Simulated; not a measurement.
# Si2Co2Te, PBE: a self-consistent calculation at fixed positions

Program: an electronic-structure code (development build), plane waves with its own PAW datasets. The cell is a crystal's, with a point defect. It was generated, and needn't be a real material.

## Input

Lengths are in Å, energies in eV and positions fractional. Keys for the starting density, mixing and convergence are left out.

```yaml
crystal:
  lattice:
    - [-0.021825, 4.004019, -0.037245]
    - [3.929466, -0.021825, 0.014161]
    - [1.936072, 2.037778, -5.001683]
  atoms:
    - { symbol: Si, position: [0.320927, 0.361129, 0.244621] }
    - { symbol: Si, position: [0.585789, 0.634844, 0.725581] }
    - { symbol: Co, position: [0.758934, 0.309253, 0.462548] }
    - { symbol: Co, position: [0.242757, 0.758614, 0.49482] }
    - { symbol: Te, position: [0.978424, 0.975762, 0.023473] }
kpoints:
  mp_grid: { grid: [5, 5, 4], shift: [0.0, 0.0, 0.0] }
magnetization:
  spin_polarized: false
scf:
  occupations: { method: fermi_dirac, width: 0.0151 }
  lower_state_search: "off"
hamiltonian:
  pseudopotentials: { kind: paw }
  xc: pbe
basis:
  ecutwfc: 420
```

## Result

- Free energy: -18503.3898 eV per cell, -3700.6780 eV per atom (its zero depends on the PAW datasets)
- Energy extrapolated to zero smearing: -18503.3885 eV per cell
- Valence electrons: 58
- k-points at the start of the run: 51
- Spin: not polarised

Electrons near each atom are the smooth valence density's integral over a sphere (radii in Å: Si 1.40, Co 1.39, Te 1.40). The spheres may overlap, only waves up to 11 Å⁻¹ are summed, and the values aren't ionic charges.

| Atom | Electrons |
|---|---|
| Si 1 | 3.78 |
| Si 2 | 3.64 |
| Co 3 | 17.00 |
| Co 4 | 16.92 |
| Te 5 | 13.95 |

Long-wave Fourier components of the smooth valence density, as its integral over the cell times exp(-iG·r), in electrons:

| h k l | d, Å | Re | Im |
|---|---|---|---|
| 0 0 1 | 4.989 | -17.5 | -5.90 |
| 1 0 1 | 3.740 | 10.1 | -0.87 |
| 1 0 0 | 3.692 | 10.0 | 0.80 |
| 0 1 0 | 3.665 | 4.21 | 2.53 |
| 0 1 1 | 3.647 | 10.0 | -0.32 |
| 1 -1 0 | 2.820 | -13.3 | -4.65 |
| 1 1 1 | 2.789 | -13.9 | 4.03 |
| 1 0 2 | 2.582 | 5.41 | -1.71 |
| 0 1 -1 | 2.548 | 14.2 | 0.27 |
| 1 0 -1 | 2.535 | 5.05 | 2.92 |
| 0 1 2 | 2.530 | 9.67 | -0.88 |
| 0 0 2 | 2.495 | 28.0 | 3.42 |
| 1 -1 1 | 2.474 | 28.3 | 6.08 |
| 1 1 2 | 2.443 | 29.9 | 0.96 |

This state isn't known to be the ground state.
